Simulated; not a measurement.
# Ga4Na4P8K8, LDA: a self-consistent calculation at fixed positions

Program: an electronic-structure code (development build), plane waves with its own PAW datasets. The cell is strained, with displaced atoms. It was generated, and needn't be a real material.

## Input

Lengths are in Å, energies in eV and positions fractional. Keys for the starting density, mixing and convergence are left out.

```yaml
crystal:
  lattice:
    - [3.320227, 7.253936, 9.622769]
    - [6.611275, 0.008127, 0.003916]
    - [3.312647, 7.25343, -3.204597]
  atoms:
    - { symbol: Ga, position: [0.369115, 0.531691, 0.616424] }
    - { symbol: Ga, position: [0.868432, 0.507812, 0.130985] }
    - { symbol: Ga, position: [0.132604, 0.51435, 0.880703] }
    - { symbol: Ga, position: [0.626886, 0.472957, 0.378767] }
    - { symbol: Na, position: [0.121029, 0.97879, 0.885968] }
    - { symbol: Na, position: [0.633814, 0.011952, 0.37283] }
    - { symbol: Na, position: [0.364914, 0.014277, 0.616404] }
    - { symbol: Na, position: [0.874211, 0.00607, 0.125793] }
    - { symbol: P, position: [0.295524, 0.61743, 0.886814] }
    - { symbol: P, position: [0.794216, 0.613073, 0.365014] }
    - { symbol: P, position: [0.208942, 0.397774, 0.618533] }
    - { symbol: P, position: [0.708427, 0.381687, 0.109376] }
    - { symbol: P, position: [0.454448, 0.791146, 0.379663] }
    - { symbol: P, position: [0.949393, 0.823869, 0.877124] }
    - { symbol: P, position: [0.045471, 0.229432, 0.139731] }
    - { symbol: P, position: [0.546082, 0.207849, 0.649803] }
    - { symbol: K, position: [0.413595, 0.431794, 0.237098] }
    - { symbol: K, position: [0.906142, 0.419829, 0.737108] }
    - { symbol: K, position: [0.0946, 0.579352, 0.26641] }
    - { symbol: K, position: [0.59585, 0.586189, 0.748383] }
    - { symbol: K, position: [0.329256, 0.067466, 0.004293] }
    - { symbol: K, position: [0.847567, 0.064933, 0.519523] }
    - { symbol: K, position: [0.152689, 0.937947, 0.481302] }
    - { symbol: K, position: [0.663615, 0.922196, 0.987656] }
kpoints:
  mp_grid: { grid: [2, 3, 3], shift: [0.5, 0.5, 0.0] }
magnetization:
  spin_polarized: false
scf:
  occupations: { method: fermi_dirac }
  lower_state_search: "off"
hamiltonian:
  pseudopotentials: { kind: paw }
  xc: lda
basis:
  ecutwfc: 420
```

## Result

- Free energy: -38483.1502 eV per cell, -1603.4646 eV per atom (its zero depends on the PAW datasets)
- Energy extrapolated to zero smearing: -38483.1493 eV per cell
- Valence electrons: 200
- k-points at the start of the run: 9
- Spin: not polarised

Electrons near each atom are the smooth valence density's integral over a sphere (radii in Å: Ga 1.40, Na 1.40, P 1.39, K 1.40). The spheres may overlap, only waves up to 11 Å⁻¹ are summed, and the values aren't ionic charges.

| Atom | Electrons |
|---|---|
| Ga 1 | 12.24 |
| Ga 2 | 12.26 |
| Ga 3 | 12.13 |
| Ga 4 | 12.12 |
| Na 5 | 8.42 |
| Na 6 | 8.39 |
| Na 7 | 8.39 |
| Na 8 | 8.44 |
| P 9 | 4.49 |
| P 10 | 4.55 |
| P 11 | 4.45 |
| P 12 | 4.46 |
| P 13 | 4.47 |
| P 14 | 4.41 |
| P 15 | 4.42 |
| P 16 | 4.38 |
| K 17 | 7.83 |
| K 18 | 7.82 |
| K 19 | 7.84 |
| K 20 | 7.84 |
| K 21 | 7.84 |
| K 22 | 7.83 |
| K 23 | 7.84 |
| K 24 | 7.84 |

Long-wave Fourier components of the smooth valence density, as its integral over the cell times exp(-iG·r), in electrons:

| h k l | d, Å | Re | Im |
|---|---|---|---|
| 1 0 0 | 11.731 | 1.56 | 0.23 |
| 0 0 1 | 7.719 | -0.55 | -1.26 |
| 1 0 1 | 7.250 | 58.9 | -0.71 |
| 1 1 1 | 6.021 | -21.5 | 2.24 |
| 0 1 0 | 6.010 | -20.7 | 2.20 |
| 2 0 0 | 5.866 | -5.98 | -0.28 |
| 1 0 -1 | 5.865 | 0.45 | 1.26 |
| 1 1 0 | 5.760 | 6.39 | 1.52 |
| 0 1 1 | 5.759 | -2.09 | 3.89 |
| 2 0 1 | 5.285 | -2.48 | -1.67 |
| 2 1 1 | 5.028 | 2.25 | 4.27 |
| 1 -1 0 | 5.015 | -1.36 | -0.51 |
| 2 1 0 | 4.606 | 1.54 | 0.01 |
| 1 -1 -1 | 4.601 | 1.43 | -0.58 |

This state isn't known to be the ground state.
